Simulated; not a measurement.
# Mn2S2, PBE with spin-orbit coupling: a self-consistent calculation at fixed positions

Program: an electronic-structure code (development build), plane waves with its own PAW datasets. The cell is strained, with displaced atoms. It was generated, and needn't be a real material.

## Input

Lengths are in Å, energies in eV and positions fractional. Keys for the starting density, mixing and convergence are left out.

```yaml
crystal:
  lattice:
    - [4.045759, -0.004872, 0.009944]
    - [-2.027099, 3.53077, -0.004253]
    - [0.016086, 0.001343, 6.578562]
  atoms:
    - { symbol: Mn, position: [0.330209, 0.666367, 0.990315], spin: 4.5, spin_axis: [0.00245, 0.0002, 1.0] }
    - { symbol: Mn, position: [0.699968, 0.314844, 0.505896], spin: -4.5, spin_axis: [0.00245, 0.0002, 1.0] }
    - { symbol: S, position: [0.299588, 0.632124, 0.385713] }
    - { symbol: S, position: [0.661943, 0.303608, 0.871682] }
kpoints:
  mp_grid: { grid: [5, 5, 3], shift: [0.0, 0.0, 0.0] }
magnetization:
  noncollinear: true
  spin_orbit: true
scf:
  occupations: { method: fermi_dirac }
hamiltonian:
  pseudopotentials: { kind: paw_fr }
  xc: pbe
basis:
  ecutwfc: 420
```

## Result

- Free energy: -9604.0830 eV per cell, -2401.0208 eV per atom (its zero depends on the PAW datasets)
- Energy extrapolated to zero smearing: -9604.0812 eV per cell
- Valence electrons: 42
- k-points at the start of the run: 75
- Spin: spinor wavefunctions
- Total spin moment of the cell: about (0.0, 0.0, 0.0) μB

Electrons near each atom are the smooth valence density's integral over a sphere (radii in Å: Mn 1.40, S 1.32). The spheres may overlap, only waves up to 11 Å⁻¹ are summed, and the values aren't ionic charges. The spin moments are the program's own, under a smooth weight round each atom that overlaps its neighbours', so an atom can show some of a neighbour's spin and they needn't add up to the total.

| Atom | Electrons | Spin moment (x, y, z), μB |
|---|---|---|
| Mn 1 | 13.94 | 0.01, 0.00, 4.00 |
| Mn 2 | 14.09 | -0.01, 0.00, -3.96 |
| S 3 | 5.41 | 0.00, 0.00, -0.14 |
| S 4 | 5.43 | 0.00, 0.00, 0.09 |

Long-wave Fourier components of the smooth valence density, as its integral over the cell times exp(-iG·r), in electrons:

| h k l | d, Å | Re | Im |
|---|---|---|---|
| 0 0 1 | 6.579 | -0.35 | 1.64 |
| 0 1 0 | 3.528 | -13.5 | -1.31 |
| 1 -1 0 | 3.513 | -18.0 | 2.50 |
| 1 0 0 | 3.506 | -11.6 | 0.49 |
| 0 0 2 | 3.289 | 21.8 | 6.64 |
| 0 1 1 | 3.110 | 2.81 | 15.4 |
| 0 1 -1 | 3.109 | -3.40 | 15.2 |
| 1 -1 1 | 3.104 | 5.21 | 11.6 |
| 1 0 1 | 3.100 | -5.52 | -16.4 |
| 1 -1 -1 | 3.094 | -0.57 | 13.6 |
| 1 0 -1 | 3.088 | 1.07 | -14.5 |
| 0 1 2 | 2.406 | -9.32 | -2.13 |
| 1 -1 2 | 2.406 | -12.8 | 0.12 |
| 0 1 -2 | 2.405 | -6.89 | 1.58 |

This state isn't known to be the ground state.
